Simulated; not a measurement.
# Os4V2, a composed functional: a self-consistent calculation at fixed positions

Program: an electronic-structure code (development build), plane waves with its own PAW datasets. The cell is a known structure type with other elements put in, at an estimated volume. It was generated, and needn't be a real material.

## Input

Lengths are in Å, energies in eV and positions fractional. Keys for the starting density, mixing and convergence are left out.

```yaml
crystal:
  lattice:
    - [0.0, 3.443357, 3.443357]
    - [3.443357, 0.0, 3.443357]
    - [3.443357, 3.443357, 0.0]
  atoms:
    - { symbol: Os, position: [0.625, 0.625, 0.625] }
    - { symbol: Os, position: [0.125, 0.625, 0.625] }
    - { symbol: Os, position: [0.625, 0.625, 0.125] }
    - { symbol: Os, position: [0.625, 0.125, 0.625] }
    - { symbol: V, position: [0.0, 0.0, 0.0] }
    - { symbol: V, position: [0.25, 0.25, 0.25] }
kpoints:
  mp_grid: { grid: [5, 5, 5], shift: [0.0, 0.0, 0.0] }
magnetization:
  spin_polarized: false
scf:
  occupations: { method: cold, width: 0.1002 }
  lower_state_search: "off"
hamiltonian:
  pseudopotentials: { kind: paw }
  xc: { exchange: pbe, correlation: lyp }
basis:
  ecutwfc: 420
```

## Result

- Free energy: -51305.1696 eV per cell, -8550.8616 eV per atom (its zero depends on the PAW datasets)
- Energy extrapolated to zero smearing: -51305.1650 eV per cell
- Valence electrons: 90
- k-points at the start of the run: 10
- Spin: not polarised

Electrons near each atom are the smooth valence density's integral over a sphere (radii in Å: Os 1.40, V 1.40). The spheres may overlap, only waves up to 11 Å⁻¹ are summed, and the values aren't ionic charges.

| Atom | Electrons |
|---|---|
| Os 1 | 15.78 |
| Os 2 | 15.78 |
| Os 3 | 15.78 |
| Os 4 | 15.78 |
| V 5 | 12.30 |
| V 6 | 12.30 |

Long-wave Fourier components of the smooth valence density, as its integral over the cell times exp(-iG·r), in electrons:

| h k l | d, Å | Re | Im |
|---|---|---|---|
| 0 0 1 | 3.976 | -6.24 | 6.24 |
| 0 1 0 | 3.976 | -6.24 | 6.24 |
| 1 0 0 | 3.976 | -6.24 | 6.24 |
| 1 1 1 | 3.976 | -6.24 | -6.24 |
| 0 1 -1 | 2.435 | 14.0 | 0.00 |
| 1 0 -1 | 2.435 | 14.0 | 0.00 |
| 1 1 2 | 2.435 | 14.0 | 0.00 |
| 1 2 1 | 2.435 | 14.0 | 0.00 |
| 1 -1 0 | 2.435 | 14.0 | 0.00 |
| 2 1 1 | 2.435 | 14.0 | 0.00 |
| 0 1 2 | 2.076 | 13.6 | 13.6 |
| 0 2 1 | 2.076 | 13.6 | 13.6 |
| 1 0 2 | 2.076 | 13.6 | 13.6 |
| 1 2 2 | 2.076 | 13.6 | -13.6 |

This state isn't known to be the ground state.
